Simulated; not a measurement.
# CsAuF6, a composed functional: a self-consistent calculation at fixed positions

Program: an electronic-structure code (development build), plane waves with its own PAW datasets. The cell is a known structure type with other elements put in, then strained and with its atoms displaced. It was generated, and needn't be a real material.

## Input

Lengths are in Å, energies in eV and positions fractional. Keys for the starting density, mixing and convergence are left out.

```yaml
crystal:
  lattice:
    - [3.705769, 2.241908, 2.537087]
    - [-3.789416, 2.234923, 2.671862]
    - [-0.047873, -4.39813, 2.53463]
  atoms:
    - { symbol: Cs, position: [0.507148, 0.45754, 0.48851] }
    - { symbol: Au, position: [0.994063, 0.98093, 0.990549] }
    - { symbol: F, position: [0.274778, 0.298826, 0.94536] }
    - { symbol: F, position: [0.969351, 0.298788, 0.284908] }
    - { symbol: F, position: [0.271763, 0.982095, 0.297414] }
    - { symbol: F, position: [0.062306, 0.71611, 0.750012] }
    - { symbol: F, position: [0.689746, 0.70466, 0.030572] }
    - { symbol: F, position: [0.704199, 0.034307, 0.71124] }
kpoints:
  mp_grid: { grid: [4, 4, 4], shift: [0.0, 0.0, 0.5] }
magnetization:
  spin_polarized: false
scf:
  occupations: { method: gaussian, width: 0.06 }
  lower_state_search: "off"
hamiltonian:
  pseudopotentials: { kind: paw }
  xc: { exchange: r2scan, correlation: pbesol }
basis:
  ecutwfc: 500
```

## Result

- Free energy: -23735.2397 eV per cell, -2966.9050 eV per atom (its zero depends on the PAW datasets)
- Energy extrapolated to zero smearing: -23735.2397 eV per cell
- Valence electrons: 70
- k-points at the start of the run: 32
- Spin: not polarised

Electrons near each atom are the smooth valence density's integral over a sphere (radii in Å: Cs 1.40, Au 1.40, F 0.96). The spheres may overlap, only waves up to 11 Å⁻¹ are summed, and the values aren't ionic charges.

| Atom | Electrons |
|---|---|
| Cs 1 | 6.75 |
| Au 2 | 18.21 |
| F 3 | 6.61 |
| F 4 | 6.65 |
| F 5 | 6.71 |
| F 6 | 6.76 |
| F 7 | 6.63 |
| F 8 | 6.70 |

Long-wave Fourier components of the smooth valence density, as its integral over the cell times exp(-iG·r), in electrons:

| h k l | d, Å | Re | Im |
|---|---|---|---|
| 0 1 0 | 5.088 | 15.1 | -0.25 |
| 0 0 1 | 4.987 | 16.9 | 1.61 |
| 1 0 0 | 4.942 | 15.5 | -0.95 |
| 1 0 -1 | 3.813 | 18.9 | 0.19 |
| 0 1 -1 | 3.805 | 18.1 | 3.06 |
| 1 -1 0 | 3.746 | 18.6 | -1.14 |
| 1 1 0 | 3.373 | 5.98 | 1.62 |
| 0 1 1 | 3.359 | 3.51 | 5.17 |
| 1 0 1 | 3.269 | 7.56 | 0.30 |
| 1 1 -1 | 3.072 | 22.5 | 0.66 |
| 1 -1 -1 | 3.031 | 21.1 | 1.15 |
| 1 -1 1 | 2.961 | 19.4 | 0.02 |
| 1 1 1 | 2.580 | -20.9 | 2.44 |
| 0 2 0 | 2.544 | 3.60 | 3.38 |

This state isn't known to be the ground state.
